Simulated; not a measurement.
# SrFe2As2, PBEsol: a self-consistent calculation at fixed positions

Program: an electronic-structure code (development build), plane waves with its own PAW datasets. The cell matches entry 9016523 of the Crystallography Open Database, at 0.981 times its volume per atom.

## Input

Lengths are in Å, energies in eV and positions fractional. Keys for the starting density, mixing and convergence are left out.

```yaml
crystal:
  lattice:
    - [-2.771708, 2.741498, 0.0]
    - [0.0, 2.741498, 6.109801]
    - [2.771708, 2.741498, 0.0]
  atoms:
    - { symbol: Sr, position: [0.0, 0.0, 0.0] }
    - { symbol: Fe, position: [0.75, 0.5, 0.25] }
    - { symbol: Fe, position: [0.25, 0.5, 0.75] }
    - { symbol: As, position: [0.6388, 0.7224, 0.6388] }
    - { symbol: As, position: [0.3612, 0.2776, 0.3612] }
kpoints:
  mp_grid: { grid: [5, 3, 5], shift: [0.0, 0.0, 0.0] }
magnetization:
  spin_polarized: false
scf:
  occupations: { method: fermi_dirac, width: 0.0178 }
  lower_state_search: "off"
hamiltonian:
  pseudopotentials: { kind: paw }
  xc: pbesol
basis:
  ecutwfc: 420
```

## Result

- Free energy: -22018.5945 eV per cell, -4403.7189 eV per atom (its zero depends on the PAW datasets)
- Energy extrapolated to zero smearing: -22018.5914 eV per cell
- Valence electrons: 72
- k-points at the start of the run: 24
- Spin: not polarised

Electrons near each atom are the smooth valence density's integral over a sphere (radii in Å: Sr 1.40, Fe 1.40, As 1.40). The spheres may overlap, only waves up to 11 Å⁻¹ are summed, and the values aren't ionic charges.

| Atom | Electrons |
|---|---|
| Sr 1 | 8.08 |
| Fe 2 | 15.94 |
| Fe 3 | 15.94 |
| As 4 | 14.39 |
| As 5 | 14.39 |

Long-wave Fourier components of the smooth valence density, as its integral over the cell times exp(-iG·r), in electrons:

| h k l | d, Å | Re | Im |
|---|---|---|---|
| 0 1 0 | 6.110 | -26.1 | 0.00 |
| 1 0 0 | 3.714 | -8.88 | 0.00 |
| 1 1 0 | 3.714 | -8.88 | 0.00 |
| 0 0 1 | 3.714 | -8.88 | 0.00 |
| 0 1 1 | 3.714 | -8.88 | 0.00 |
| 0 2 0 | 3.055 | 8.57 | 0.00 |
| 0 1 -1 | 2.816 | 20.8 | 0.00 |
| 0 2 1 | 2.816 | 20.8 | 0.00 |
| 1 2 0 | 2.816 | 20.8 | 0.00 |
| 1 -1 0 | 2.816 | 20.8 | 0.00 |
| 1 0 -1 | 2.772 | 1.45 | 0.00 |
| 1 1 1 | 2.741 | 1.40 | 0.00 |
| 1 1 -1 | 2.524 | 21.1 | 0.00 |
| 1 -1 -1 | 2.524 | 21.1 | 0.00 |

This state isn't known to be the ground state.
